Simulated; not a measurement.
# SeO2Yb2, PBE: a self-consistent calculation at fixed positions

Program: an electronic-structure code (development build), plane waves with its own PAW datasets. The cell matches entry 2310838 of the Crystallography Open Database, at 1.035 times its volume per atom.

## Input

Lengths are in Å, energies in eV and positions fractional. Keys for the starting density, mixing and convergence are left out.

```yaml
crystal:
  lattice:
    - [1.902373, 3.295005, 0.0]
    - [-1.902373, 3.295005, 0.0]
    - [0.0, 0.0, 6.774895]
  atoms:
    - { symbol: Se, position: [0.0, 0.0, 0.0] }
    - { symbol: O, position: [0.3333, 0.3334, 0.62] }
    - { symbol: O, position: [0.6667, 0.6666, 0.38] }
    - { symbol: Yb, position: [0.3333, 0.3334, 0.29] }
    - { symbol: Yb, position: [0.6667, 0.6666, 0.71] }
kpoints:
  mp_grid: { grid: [6, 6, 3], shift: [0.0, 0.0, 0.5] }
magnetization:
  spin_polarized: false
scf:
  occupations: { method: fermi_dirac }
  lower_state_search: "off"
hamiltonian:
  pseudopotentials: { kind: paw }
  xc: pbe
basis:
  ecutwfc: 420
```

## Result

- Free energy: -34201.7654 eV per cell, -6840.3531 eV per atom (its zero depends on the PAW datasets)
- Energy extrapolated to zero smearing: -34201.5528 eV per cell
- Valence electrons: 76
- k-points at the start of the run: 34
- Spin: not polarised

Electrons near each atom are the smooth valence density's integral over a sphere (radii in Å: Se 1.40, O 0.95, Yb 1.40). The spheres may overlap, only waves up to 11 Å⁻¹ are summed, and the values aren't ionic charges.

| Atom | Electrons |
|---|---|
| Se 1 | 15.13 |
| O 2 | 5.69 |
| O 3 | 5.69 |
| Yb 4 | 22.11 |
| Yb 5 | 22.11 |

Long-wave Fourier components of the smooth valence density, as the integral over the cell of the density times exp(-iG·r), in electrons:

| h k l | d, Å | Re | Im |
|---|---|---|---|
| 0 0 1 | 6.775 | -4.48 | 0.00 |
| 0 0 2 | 3.387 | -18.3 | 0.00 |
| 0 1 0 | 3.295 | -10.6 | 0.00 |
| 1 0 0 | 3.295 | -10.5 | 0.00 |
| 1 1 0 | 3.295 | -10.5 | 0.00 |
| 0 1 1 | 2.963 | -3.69 | 0.00 |
| 0 1 -1 | 2.963 | 40.1 | 0.00 |
| 1 0 1 | 2.963 | -3.71 | 0.00 |
| 1 0 -1 | 2.963 | 40.1 | 0.00 |
| 1 1 1 | 2.963 | 40.1 | 0.00 |
| 1 1 -1 | 2.963 | -3.71 | 0.00 |
| 0 1 2 | 2.362 | 26.1 | 0.00 |
| 0 1 -2 | 2.362 | 15.9 | 0.00 |
| 1 0 2 | 2.362 | 26.1 | 0.00 |

This state isn't known to be the ground state.
